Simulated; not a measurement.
# N2S2O2B2, a composed functional: a self-consistent calculation at fixed positions

Program: an electronic-structure code (development build), plane waves with its own PAW datasets. The cell is a known structure type with other elements put in, at an estimated volume. It was generated, and needn't be a real material.

## Input

Lengths are in Å, energies in eV and positions fractional. Keys for the starting density, mixing and convergence are left out.

```yaml
crystal:
  lattice:
    - [5.491986, 0.0, 0.0]
    - [0.0, 6.394105, 0.0]
    - [0.0, 0.0, 3.42785]
  atoms:
    - { symbol: "N", position: [0.7865, 0.25, 0.2211] }
    - { symbol: "N", position: [0.2135, 0.75, 0.7789] }
    - { symbol: S, position: [0.0, 0.0, 0.0] }
    - { symbol: S, position: [0.0, 0.5, 0.0] }
    - { symbol: O, position: [0.3772, 0.25, 0.4415] }
    - { symbol: O, position: [0.6228, 0.75, 0.5585] }
    - { symbol: B, position: [0.5792, 0.25, 0.3259] }
    - { symbol: B, position: [0.4208, 0.75, 0.6741] }
kpoints:
  mp_grid: { grid: [2, 2, 4], shift: [0, 0, 0] }
magnetization:
  spin_polarized: false
scf:
  occupations: { method: fermi_dirac }
hamiltonian:
  pseudopotentials: { kind: paw }
  xc: { exchange: pbesol, correlation: pbesol, exx: { coeff: 0.432 } }
basis:
  ecutwfc: 420
```

## Result

The hybrid ran on the mesh above. Its free energy and density were then corrected to a 4×3×5 mesh, by adding the change that a PBEsol run showed between the two meshes.

- Free energy: -3976.2647 eV per cell, -497.0331 eV per atom (its zero depends on the PAW datasets)
- Valence electrons: 40
- k-points at the start of the run: 12
- Spin: not polarised

Electrons near each atom are the smooth valence density's integral over a sphere (radii in Å: N 1.02, S 1.32, O 0.95, B 1.15). The spheres may overlap, only waves up to 11 Å⁻¹ are summed, and the values aren't ionic charges.

| Atom | Electrons |
|---|---|
| N 1 | 5.15 |
| N 2 | 5.15 |
| S 3 | 4.71 |
| S 4 | 4.71 |
| O 5 | 5.93 |
| O 6 | 5.93 |
| B 7 | 5.79 |
| B 8 | 5.79 |

Long-wave Fourier components of the smooth valence density, as its integral over the cell times exp(-iG·r), in electrons:

| h k l | d, Å | Re | Im |
|---|---|---|---|
| 1 0 0 | 5.492 | -0.95 | 0.00 |
| 1 1 0 | 4.166 | 2.19 | 0.00 |
| 1 -1 0 | 4.166 | -2.19 | 0.00 |
| 0 0 1 | 3.428 | -3.23 | 0.00 |
| 0 2 0 | 3.197 | -14.0 | 0.00 |
| 0 1 1 | 3.021 | -12.3 | 0.00 |
| 0 1 -1 | 3.021 | 12.3 | 0.00 |
| 1 0 1 | 2.908 | 16.8 | 0.00 |
| 1 0 -1 | 2.908 | 6.51 | 0.00 |
| 1 2 0 | 2.763 | 10.6 | 0.00 |
| 1 -2 0 | 2.763 | 10.6 | 0.00 |
| 2 0 0 | 2.746 | -0.59 | 0.00 |
| 1 1 1 | 2.647 | 8.21 | 0.00 |
| 1 1 -1 | 2.647 | 3.53 | 0.00 |

This state isn't known to be the ground state.
